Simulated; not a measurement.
# P2Cs4Be, PBE: a self-consistent calculation at fixed positions

Program: an electronic-structure code (development build), plane waves with its own PAW datasets. The cell is a known structure type with other elements put in, then strained and with its atoms displaced. It was generated, and needn't be a real material.

## Input

Lengths are in Å, energies in eV and positions fractional. Keys for the starting density, mixing and convergence are left out.

```yaml
crystal:
  lattice:
    - [6.133531, 0.035337, 0.108778]
    - [-3.036163, 5.154183, -0.081007]
    - [0.142674, -3.493976, 8.942767]
  atoms:
    - { symbol: P, position: [0.091926, 0.175032, 0.233878] }
    - { symbol: P, position: [0.940853, 0.856044, 0.788857] }
    - { symbol: Cs, position: [0.35204, 0.688811, 0.134105] }
    - { symbol: Cs, position: [0.629506, 0.263933, 0.881342] }
    - { symbol: Cs, position: [0.198357, 0.37018, 0.630196] }
    - { symbol: Cs, position: [0.788309, 0.583615, 0.358773] }
    - { symbol: Be, position: [0.034813, 0.04517, 0.01179] }
kpoints:
  mp_grid: { grid: [4, 4, 2], shift: [0.5, 0.0, 0.5] }
magnetization:
  spin_polarized: false
scf:
  occupations: { method: fermi_dirac }
  lower_state_search: "off"
hamiltonian:
  pseudopotentials: { kind: paw }
  xc: pbe
total_charge: -1
basis:
  ecutwfc: 420
```

## Result

- Free energy: -24283.0318 eV per cell, -3469.0045 eV per atom (its zero depends on the PAW datasets)
- Energy extrapolated to zero smearing: -24282.9705 eV per cell
- Valence electrons: 49
- k-points at the start of the run: 16
- Spin: not polarised

Electrons near each atom are the smooth valence density's integral over a sphere (radii in Å: P 1.39, Cs 1.40, Be 1.31). The spheres may overlap, only waves up to 11 Å⁻¹ are summed, and the values aren't ionic charges.

| Atom | Electrons |
|---|---|
| P 1 | 4.50 |
| P 2 | 4.45 |
| Cs 3 | 6.74 |
| Cs 4 | 6.72 |
| Cs 5 | 6.72 |
| Cs 6 | 6.72 |
| Be 7 | 2.22 |

Long-wave Fourier components of the smooth valence density, as its integral over the cell times exp(-iG·r), in electrons:

| h k l | d, Å | Re | Im |
|---|---|---|---|
| 0 0 1 | 8.920 | 3.95 | -1.12 |
| 1 0 0 | 5.226 | 3.78 | -1.32 |
| 1 -1 0 | 5.113 | 5.35 | 0.24 |
| 0 1 -1 | 5.088 | -1.01 | -2.34 |
| 1 -1 1 | 4.945 | -2.80 | 0.10 |
| 1 0 -1 | 4.886 | -3.37 | -0.29 |
| 0 1 0 | 4.806 | -5.98 | -2.38 |
| 0 0 2 | 4.460 | -6.84 | 0.68 |
| 1 0 1 | 4.208 | -5.32 | 0.36 |
| 0 1 -2 | 4.113 | -2.44 | -1.90 |
| 1 -1 -1 | 4.057 | -6.21 | -0.21 |
| 1 -1 2 | 3.816 | 11.9 | -1.13 |
| 1 0 -2 | 3.719 | 11.4 | 0.59 |
| 0 1 1 | 3.699 | 9.45 | 2.29 |

This state isn't known to be the ground state.
